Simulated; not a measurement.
# Se2CuZr, a composed functional: a self-consistent calculation at fixed positions

Program: an electronic-structure code (development build), plane waves with its own PAW datasets. The cell is a known structure type with other elements put in, then strained and with its atoms displaced. It was generated, and needn't be a real material.

## Input

Lengths are in Å, energies in eV and positions fractional. Keys for the starting density, mixing and convergence are left out.

```yaml
crystal:
  lattice:
    - [1.800478, 3.349672, 0.004489]
    - [-1.978932, 3.452703, 0.042287]
    - [-0.008129, -2.219146, 6.922436]
  atoms:
    - { symbol: Se, position: [0.690376, 0.743876, 0.231469] }
    - { symbol: Se, position: [0.201561, 0.336517, 0.776506] }
    - { symbol: Cu, position: [0.892336, 0.888062, 0.554212], spin: 1.0 }
    - { symbol: Zr, position: [0.962688, 0.071768, 0.004329] }
kpoints:
  mp_grid: { grid: [6, 5, 3], shift: [0, 0, 0] }
magnetization:
  spin_polarized: true
scf:
  occupations: { method: fermi_dirac, width: 0.0216 }
hamiltonian:
  pseudopotentials: { kind: paw }
  xc:
    exchange: pbe
    correlation: pbe
    exx: { coeff: 0.142, omega: 0.207 }
basis:
  ecutwfc: 420
```

## Result

- Free energy: -21752.8324 eV per cell, -5438.2081 eV per atom (its zero depends on the PAW datasets)
- Energy extrapolated to zero smearing: -21752.8313 eV per cell
- Valence electrons: 63
- k-points at the start of the run: 46
- Spin: collinear
- Total spin moment of the cell: about 0.1 μB

Electrons near each atom are the smooth valence density's integral over a sphere (radii in Å: Se 1.40, Cu 1.40, Zr 1.40). The spheres may overlap, only waves up to 11 Å⁻¹ are summed, and the values aren't ionic charges. The spin moments are the program's own, from other spheres that don't overlap.

| Atom | Electrons | Spin moment, μB |
|---|---|---|
| Se 1 | 15.26 | 0.00 |
| Se 2 | 15.20 | 0.00 |
| Cu 3 | 18.39 | 0.00 |
| Zr 4 | 10.00 | 0.03 |

Long-wave Fourier components of the smooth valence density, as its integral over the cell times exp(-iG·r), in electrons:

| h k l | d, Å | Re | Im |
|---|---|---|---|
| 0 0 1 | 6.937 | -2.56 | 5.57 |
| 0 0 2 | 3.468 | -4.00 | -8.93 |
| 0 1 0 | 3.346 | 11.1 | 8.66 |
| 1 1 -1 | 3.346 | 13.0 | -15.9 |
| 1 1 0 | 3.242 | -12.5 | 11.5 |
| 0 1 -1 | 3.190 | -23.6 | -10.5 |
| 1 0 0 | 3.185 | 17.0 | 10.6 |
| 1 0 -1 | 3.092 | -22.5 | -18.9 |
| 0 1 1 | 2.864 | 9.96 | -12.9 |
| 1 1 -2 | 2.828 | 19.5 | 14.5 |
| 1 0 1 | 2.730 | 10.9 | 2.66 |
| 1 1 1 | 2.649 | -11.1 | -13.6 |
| 0 1 -2 | 2.592 | 7.09 | 11.4 |
| 1 0 -2 | 2.563 | 3.04 | 12.7 |

This state isn't known to be the ground state.
